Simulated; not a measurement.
# Cs2Cl6Re, a composed functional +U: a self-consistent calculation at fixed positions

Program: an electronic-structure code (development build), plane waves with its own PAW datasets. The cell matches entry 1539495 of the Crystallography Open Database, at 0.985 times its volume per atom.

## Input

Lengths are in Å, energies in eV and positions fractional. Keys for the starting density, mixing and convergence are left out.

```yaml
crystal:
  lattice:
    - [0.0, 5.102198, 5.102198]
    - [5.102198, 0.0, 5.102198]
    - [5.102198, 5.102198, 0.0]
  atoms:
    - { symbol: Cs, position: [0.25, 0.25, 0.25] }
    - { symbol: Cs, position: [0.75, 0.75, 0.75] }
    - { symbol: Cl, position: [0.7698, 0.2302, 0.2302] }
    - { symbol: Cl, position: [0.2302, 0.7698, 0.2302] }
    - { symbol: Cl, position: [0.2302, 0.7698, 0.7698] }
    - { symbol: Cl, position: [0.7698, 0.2302, 0.7698] }
    - { symbol: Cl, position: [0.2302, 0.2302, 0.7698] }
    - { symbol: Cl, position: [0.7698, 0.7698, 0.2302] }
    - { symbol: Re, position: [0.0, 0.0, 0.0] }
kpoints:
  mp_grid: { grid: [3, 3, 3], shift: [0.0, 0.0, 0.0] }
magnetization:
  spin_polarized: false
scf:
  occupations: { method: methfessel_paxton, width: 0.0158 }
  lower_state_search: "off"
hamiltonian:
  pseudopotentials: { kind: paw }
  xc: { exchange: r2scan, correlation: pbe }
  hubbard: { projectors: atomic, sites: [{ species: Re, l: d, u_eff: 2.56 }] }
basis:
  ecutwfc: 500
```

## Result

- Free energy: -28762.1154 eV per cell, -3195.7906 eV per atom (its zero depends on the PAW datasets)
- Energy extrapolated to zero smearing: -28762.1149 eV per cell
- Valence electrons: 75
- k-points at the start of the run: 4
- Spin: not polarised

Electrons near each atom are the smooth valence density's integral over a sphere (radii in Å: Cs 1.40, Cl 1.28, Re 1.40). The spheres may overlap, only waves up to 11 Å⁻¹ are summed, and the values aren't ionic charges.

| Atom | Electrons |
|---|---|
| Cs 1 | 6.70 |
| Cs 2 | 6.70 |
| Cl 3 | 6.29 |
| Cl 4 | 6.29 |
| Cl 5 | 6.29 |
| Cl 6 | 6.29 |
| Cl 7 | 6.29 |
| Cl 8 | 6.29 |
| Re 9 | 13.67 |

Eigenvalues of the Hubbard occupation matrices (for one spin):

- Re 9 5d: 0.60 0.60 0.71 0.71 0.71

Long-wave Fourier components of the smooth valence density, as its integral over the cell times exp(-iG·r), in electrons:

| h k l | d, Å | Re | Im |
|---|---|---|---|
| 0 0 1 | 5.891 | 16.8 | 0.00 |
| 0 1 0 | 5.891 | 16.8 | 0.00 |
| 1 0 0 | 5.891 | 16.8 | 0.00 |
| 1 1 1 | 5.891 | 16.8 | 0.00 |
| 0 1 1 | 5.102 | 11.5 | 0.00 |
| 1 0 1 | 5.102 | 11.5 | 0.00 |
| 1 1 0 | 5.102 | 11.5 | 0.00 |
| 0 1 -1 | 3.608 | 9.48 | 0.00 |
| 1 0 -1 | 3.608 | 9.48 | 0.00 |
| 1 1 2 | 3.608 | 9.48 | 0.00 |
| 1 2 1 | 3.608 | 9.48 | 0.00 |
| 1 -1 0 | 3.608 | 9.48 | 0.00 |
| 2 1 1 | 3.608 | 9.48 | 0.00 |
| 0 1 2 | 3.077 | 7.47 | 0.00 |

A later search on this cell and these settings reached a lower state, so the state above isn't the ground state.
